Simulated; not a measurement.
# Ru4Al4Nb2, a composed functional: a self-consistent calculation at fixed positions

Program: an electronic-structure code (development build), plane waves with its own PAW datasets. The cell is a stack of two films. It was generated, and needn't be a real material.

## Input

Lengths are in Å, energies in eV and positions fractional. Keys for the starting density, mixing and convergence are left out.

```yaml
crystal:
  lattice:
    - [3.038558, -0.043501, 0.005036]
    - [-0.066174, 4.306935, 0.098127]
    - [0.019921, 0.25517, 11.973087]
  atoms:
    - { symbol: Ru, position: [0.248598, 0.407927, 0.090333] }
    - { symbol: Ru, position: [0.274458, 0.909925, 0.263844] }
    - { symbol: Ru, position: [0.24661, 0.42533, 0.441284] }
    - { symbol: Ru, position: [0.257327, 0.91671, 0.619609] }
    - { symbol: Al, position: [0.765311, 0.931302, 0.081336] }
    - { symbol: Al, position: [0.756228, 0.429146, 0.263024] }
    - { symbol: Al, position: [0.750652, 0.923283, 0.443811] }
    - { symbol: Al, position: [0.753997, 0.438564, 0.616006] }
    - { symbol: Nb, position: [0.923057, 0.100335, 0.79733] }
    - { symbol: Nb, position: [0.575381, 0.60857, 0.912601] }
kpoints:
  mp_grid: { grid: [6, 4, 2], shift: [0.5, 0.0, 0.5] }
magnetization:
  spin_polarized: false
scf:
  occupations: { method: fermi_dirac }
  lower_state_search: "off"
hamiltonian:
  pseudopotentials: { kind: paw }
  xc: { exchange: { rpbe: 0.69, slater: 0.31 }, correlation: pbe }
basis:
  ecutwfc: 420
```

## Result

- Free energy: -34456.2329 eV per cell, -3445.6233 eV per atom (its zero depends on the PAW datasets)
- Energy extrapolated to zero smearing: -34456.0776 eV per cell
- Valence electrons: 102
- k-points at the start of the run: 24
- Spin: not polarised

Electrons near each atom are the smooth valence density's integral over a sphere (radii in Å: Ru 1.40, Al 1.40, Nb 1.40). The spheres may overlap, only waves up to 11 Å⁻¹ are summed, and the values aren't ionic charges.

| Atom | Electrons |
|---|---|
| Ru 1 | 15.37 |
| Ru 2 | 15.28 |
| Ru 3 | 15.31 |
| Ru 4 | 15.30 |
| Al 5 | 2.45 |
| Al 6 | 2.58 |
| Al 7 | 2.55 |
| Al 8 | 2.48 |
| Nb 9 | 11.42 |
| Nb 10 | 11.48 |

Long-wave Fourier components of the smooth valence density, as its integral over the cell times exp(-iG·r), in electrons:

| h k l | d, Å | Re | Im |
|---|---|---|---|
| 0 0 1 | 11.964 | -2.25 | -3.58 |
| 0 0 2 | 5.982 | 0.21 | -1.16 |
| 0 1 0 | 4.303 | 0.01 | 0.98 |
| 0 1 1 | 4.107 | -10.7 | 7.19 |
| 0 1 -1 | 3.993 | -8.91 | -10.7 |
| 0 0 3 | 3.988 | -3.35 | 1.43 |
| 0 1 2 | 3.568 | -26.0 | -12.2 |
| 0 1 -2 | 3.422 | -25.9 | 2.77 |
| 1 0 0 | 3.038 | -1.61 | -30.5 |
| 0 1 3 | 2.991 | -16.0 | 29.2 |
| 0 0 4 | 2.991 | -7.35 | -3.38 |
| 1 0 1 | 2.947 | -18.4 | 15.2 |
| 1 0 -1 | 2.941 | 12.3 | 8.07 |
| 0 1 -3 | 2.862 | 30.5 | -10.1 |

This state isn't known to be the ground state.
